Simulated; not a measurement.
# Rh2P, a composed functional: a self-consistent calculation at fixed positions

Program: an electronic-structure code (development build), plane waves with its own PAW datasets. The cell is a known structure type with other elements put in, at an estimated volume. It was generated, and needn't be a real material.

## Input

Lengths are in Å, energies in eV and positions fractional. Keys for the starting density, mixing and convergence are left out.

```yaml
crystal:
  lattice:
    - [0.0, 2.737115, 2.737115]
    - [2.737115, 0.0, 2.737115]
    - [2.737115, 2.737115, 0.0]
  atoms:
    - { symbol: Rh, position: [0.25, 0.25, 0.25] }
    - { symbol: Rh, position: [0.75, 0.75, 0.75] }
    - { symbol: P, position: [0.0, 0.0, 0.0] }
kpoints:
  mp_grid: { grid: [6, 6, 6], shift: [0.0, 0.0, 0.0] }
magnetization:
  spin_polarized: false
scf:
  occupations: { method: fermi_dirac }
  lower_state_search: "off"
hamiltonian:
  pseudopotentials: { kind: paw }
  xc:
    exchange: { pbe: { weight: 1.0, kappa: 0.586, mu: 0.1069 } }
    correlation: { pbe: { weight: 1.0, beta: 0.0674 } }
basis:
  ecutwfc: 420
```

## Result

- Free energy: -13367.3786 eV per cell, -4455.7929 eV per atom (its zero depends on the PAW datasets)
- Energy extrapolated to zero smearing: -13367.3614 eV per cell
- Valence electrons: 39
- k-points at the start of the run: 16
- Spin: not polarised

Electrons near each atom are the smooth valence density's integral over a sphere (radii in Å: Rh 1.40, P 1.39). The spheres may overlap, only waves up to 11 Å⁻¹ are summed, and the values aren't ionic charges.

| Atom | Electrons |
|---|---|
| Rh 1 | 16.68 |
| Rh 2 | 16.68 |
| P 3 | 5.57 |

Long-wave Fourier components of the smooth valence density, as its integral over the cell times exp(-iG·r), in electrons:

| h k l | d, Å | Re | Im |
|---|---|---|---|
| 0 1 0 | 3.160 | 1.90 | 0.00 |
| 1 0 0 | 3.160 | 1.90 | 0.00 |
| 1 1 1 | 3.160 | 1.90 | 0.00 |
| 0 0 1 | 3.160 | 1.90 | 0.00 |
| 0 1 1 | 2.737 | -18.3 | 0.00 |
| 1 0 1 | 2.737 | -18.3 | 0.00 |
| 1 1 0 | 2.737 | -18.3 | 0.00 |
| 1 2 1 | 1.935 | 12.8 | 0.00 |
| 1 -1 0 | 1.935 | 12.8 | 0.00 |
| 2 1 1 | 1.935 | 12.8 | 0.00 |
| 0 1 -1 | 1.935 | 12.8 | 0.00 |
| 1 0 -1 | 1.935 | 12.8 | 0.00 |
| 1 1 2 | 1.935 | 12.8 | 0.00 |
| 0 2 1 | 1.651 | -0.18 | 0.00 |

This state isn't known to be the ground state.
